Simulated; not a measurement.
# Pr2Cl2O4H4, r2SCAN: a self-consistent calculation at fixed positions

Program: an electronic-structure code (development build), plane waves with its own PAW datasets. The cell is a known structure type with other elements put in, at an estimated volume. It was generated, and needn't be a real material.

## Input

Lengths are in Å, energies in eV and positions fractional. Keys for the starting density, mixing and convergence are left out.

```yaml
crystal:
  lattice:
    - [6.414856, 0.0, 0.0]
    - [0.0, 3.696174, 0.0]
    - [-1.847746, 0.0, 6.528059]
  atoms:
    - { symbol: Pr, position: [0.28161, 0.25, 0.10881] }
    - { symbol: Pr, position: [0.71839, 0.75, 0.89119] }
    - { symbol: Cl, position: [0.2296, 0.75, 0.4254] }
    - { symbol: Cl, position: [0.7704, 0.25, 0.5746] }
    - { symbol: O, position: [0.1051, 0.75, 0.9081] }
    - { symbol: O, position: [0.8949, 0.25, 0.0919] }
    - { symbol: H, position: [0.1292, 0.75, 0.7668] }
    - { symbol: H, position: [0.8708, 0.25, 0.2332] }
    - { symbol: O, position: [0.5447, 0.75, 0.1597] }
    - { symbol: O, position: [0.4553, 0.25, 0.8403] }
    - { symbol: H, position: [0.6506, 0.75, 0.3008] }
    - { symbol: H, position: [0.3494, 0.25, 0.6992] }
kpoints:
  mp_grid: { grid: [3, 5, 3], shift: [0.5, 0.5, 0.0] }
magnetization:
  spin_polarized: false
scf:
  occupations: { method: fermi_dirac }
hamiltonian:
  pseudopotentials: { kind: paw }
  xc: r2scan
basis:
  ecutwfc: 500
```

## Result

- Free energy: -18415.8228 eV per cell, -1534.6519 eV per atom (its zero depends on the PAW datasets)
- Energy extrapolated to zero smearing: -18415.4662 eV per cell
- Valence electrons: 68
- k-points at the start of the run: 23 (the crystal's symmetry wasn't imposed)
- Spin: not polarised

Electrons near each atom are the smooth valence density's integral over a sphere (radii in Å: Pr 1.40, Cl 1.28, O 0.95, H 0.66). The spheres may overlap, only waves up to 11 Å⁻¹ are summed, and the values aren't ionic charges.

| Atom | Electrons |
|---|---|
| Pr 1 | 10.39 |
| Pr 2 | 10.39 |
| Cl 3 | 6.26 |
| Cl 4 | 6.26 |
| O 5 | 5.88 |
| O 6 | 5.88 |
| H 7 | 0.93 |
| H 8 | 0.93 |
| O 9 | 5.87 |
| O 10 | 5.87 |
| H 11 | 0.94 |
| H 12 | 0.94 |

Long-wave Fourier components of the smooth valence density, as its integral over the cell times exp(-iG·r), in electrons:

| h k l | d, Å | Re | Im |
|---|---|---|---|
| 0 0 1 | 6.528 | 20.7 | 0.00 |
| 1 0 0 | 6.172 | -4.27 | 0.00 |
| 1 0 -1 | 5.256 | 6.01 | 0.00 |
| 1 0 1 | 3.977 | -7.75 | 0.00 |
| 1 0 -2 | 3.278 | 5.02 | 0.00 |
| 0 0 2 | 3.264 | 5.18 | 0.00 |
| 0 1 1 | 3.216 | -1.40 | 0.00 |
| 0 1 -1 | 3.216 | 1.40 | 0.00 |
| 1 1 0 | 3.171 | -1.17 | 0.00 |
| 1 -1 0 | 3.171 | 1.17 | 0.00 |
| 2 0 -1 | 3.140 | 1.34 | 0.00 |
| 2 0 0 | 3.086 | -8.08 | 0.00 |
| 1 1 -1 | 3.023 | -0.47 | 0.00 |
| 1 -1 -1 | 3.023 | 0.47 | 0.00 |

This state isn't known to be the ground state.
